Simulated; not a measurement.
# Pt2Sc2, r2SCAN with spin-orbit coupling: a self-consistent calculation at fixed positions

Program: an electronic-structure code (development build), plane waves with its own PAW datasets. The cell is strained, with displaced atoms. It was generated, and needn't be a real material.

## Input

Lengths are in Å, energies in eV and positions fractional. Keys for the starting density, mixing and convergence are left out.

```yaml
crystal:
  lattice:
    - [3.312382, -0.151342, -3.228186]
    - [-0.07998, 3.258478, 0.071363]
    - [3.392817, -0.008617, 3.308621]
  atoms:
    - { symbol: Pt, position: [0.000658, 0.000899, 0.003636] }
    - { symbol: Pt, position: [0.502189, 0.97806, 0.508354] }
    - { symbol: Sc, position: [0.984166, 0.506907, 0.487185] }
    - { symbol: Sc, position: [0.490304, 0.492013, 0.003022] }
kpoints:
  mp_grid: { grid: [4, 6, 4], shift: [0.0, 0.5, 0.0] }
magnetization:
  noncollinear: true
  spin_orbit: true
scf:
  occupations: { method: gaussian, width: 0.1334 }
hamiltonian:
  pseudopotentials: { kind: paw_fr }
  xc: r2scan
basis:
  ecutwfc: 500
```

## Result

- Free energy: -29308.6397 eV per cell, -7327.1599 eV per atom (its zero depends on the PAW datasets)
- Energy extrapolated to zero smearing: -29308.6229 eV per cell
- Valence electrons: 58
- k-points at the start of the run: 48
- Spin: spinor wavefunctions, with every site's spin moment under 0.01 μB

Electrons near each atom are the smooth valence density's integral over a sphere (radii in Å: Pt 1.40, Sc 1.40). The spheres may overlap, only waves up to 11 Å⁻¹ are summed, and the values aren't ionic charges.

| Atom | Electrons |
|---|---|
| Pt 1 | 17.07 |
| Pt 2 | 17.07 |
| Sc 3 | 9.62 |
| Sc 4 | 9.61 |

Long-wave Fourier components of the smooth valence density, as its integral over the cell times exp(-iG·r), in electrons:

| h k l | d, Å | Re | Im |
|---|---|---|---|
| 0 0 1 | 4.737 | 0.04 | -0.42 |
| 1 0 0 | 4.616 | -0.02 | 0.46 |
| 1 0 1 | 3.349 | 10.3 | -2.68 |
| 1 0 -1 | 3.265 | 10.1 | 0.00 |
| 0 1 0 | 3.253 | 9.90 | 1.51 |
| 1 -1 0 | 2.745 | 0.17 | 0.77 |
| 0 1 -1 | 2.685 | 0.15 | -2.77 |
| 0 1 1 | 2.679 | 0.03 | -1.10 |
| 1 1 0 | 2.581 | 0.04 | -0.95 |
| 1 -1 1 | 2.393 | 26.5 | -0.81 |
| 0 0 2 | 2.369 | 26.4 | -0.64 |
| 1 -1 -1 | 2.358 | 26.3 | -0.16 |
| 2 0 0 | 2.308 | 25.5 | 1.25 |
| 1 1 1 | 2.278 | 25.1 | 1.38 |

This state isn't known to be the ground state.
